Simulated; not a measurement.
# Be4Ge4La4, a composed functional: a self-consistent calculation at fixed positions

Program: an electronic-structure code (development build), plane waves with its own PAW datasets. The cell is a known structure type with other elements put in, at an estimated volume. It was generated, and needn't be a real material.

## Input

Lengths are in Å, energies in eV and positions fractional. Keys for the starting density, mixing and convergence are left out.

```yaml
crystal:
  lattice:
    - [6.950122, 0.0, 0.0]
    - [0.0, 4.056955, 0.0]
    - [0.0, 0.0, 8.067302]
  atoms:
    - { symbol: Be, position: [0.156, 0.25, 0.065] }
    - { symbol: Be, position: [0.344, 0.75, 0.565] }
    - { symbol: Be, position: [0.656, 0.25, 0.435] }
    - { symbol: Be, position: [0.844, 0.75, 0.935] }
    - { symbol: Ge, position: [0.271, 0.25, 0.365] }
    - { symbol: Ge, position: [0.229, 0.75, 0.865] }
    - { symbol: Ge, position: [0.771, 0.25, 0.135] }
    - { symbol: Ge, position: [0.729, 0.75, 0.635] }
    - { symbol: La, position: [0.021, 0.25, 0.675] }
    - { symbol: La, position: [0.479, 0.75, 0.175] }
    - { symbol: La, position: [0.521, 0.25, 0.825] }
    - { symbol: La, position: [0.979, 0.75, 0.325] }
kpoints:
  mp_grid: { grid: [3, 5, 3], shift: [0.0, 0.0, 0.0] }
magnetization:
  spin_polarized: false
scf:
  occupations: { method: cold, width: 0.1922 }
  lower_state_search: "off"
hamiltonian:
  pseudopotentials: { kind: paw }
  xc: { exchange: r2scan, correlation: pbesol }
basis:
  ecutwfc: 500
```

## Result

- Free energy: -42709.9591 eV per cell, -3559.1633 eV per atom (its zero depends on the PAW datasets)
- Energy extrapolated to zero smearing: -42709.9567 eV per cell
- Valence electrons: 108
- k-points at the start of the run: 12
- Spin: not polarised

Electrons near each atom are the smooth valence density's integral over a sphere (radii in Å: Be 1.31, Ge 1.40, La 1.40). The spheres may overlap, only waves up to 11 Å⁻¹ are summed, and the values aren't ionic charges.

| Atom | Electrons |
|---|---|
| Be 1 | 1.60 |
| Be 2 | 1.60 |
| Be 3 | 1.60 |
| Be 4 | 1.60 |
| Ge 5 | 13.22 |
| Ge 6 | 13.22 |
| Ge 7 | 13.22 |
| Ge 8 | 13.22 |
| La 9 | 8.39 |
| La 10 | 8.39 |
| La 11 | 8.39 |
| La 12 | 8.39 |

Long-wave Fourier components of the smooth valence density, as its integral over the cell times exp(-iG·r), in electrons:

| h k l | d, Å | Re | Im |
|---|---|---|---|
| 1 0 1 | 5.266 | -6.87 | 0.00 |
| 1 0 -1 | 5.266 | -6.87 | 0.00 |
| 0 0 2 | 4.034 | -17.1 | 0.00 |
| 0 1 1 | 3.624 | -14.9 | 0.00 |
| 0 1 -1 | 3.624 | 14.9 | 0.00 |
| 1 0 2 | 3.489 | 37.7 | 0.00 |
| 1 0 -2 | 3.489 | -37.7 | 0.00 |
| 2 0 0 | 3.475 | -22.6 | 0.00 |
| 1 1 1 | 3.214 | 25.6 | 0.00 |
| 1 1 -1 | 3.214 | 25.6 | 0.00 |
| 1 -1 1 | 3.214 | -25.6 | 0.00 |
| 1 -1 -1 | 3.214 | -25.6 | 0.00 |
| 2 0 1 | 3.192 | 11.2 | 0.00 |
| 2 0 -1 | 3.192 | -11.2 | 0.00 |

This state isn't known to be the ground state.
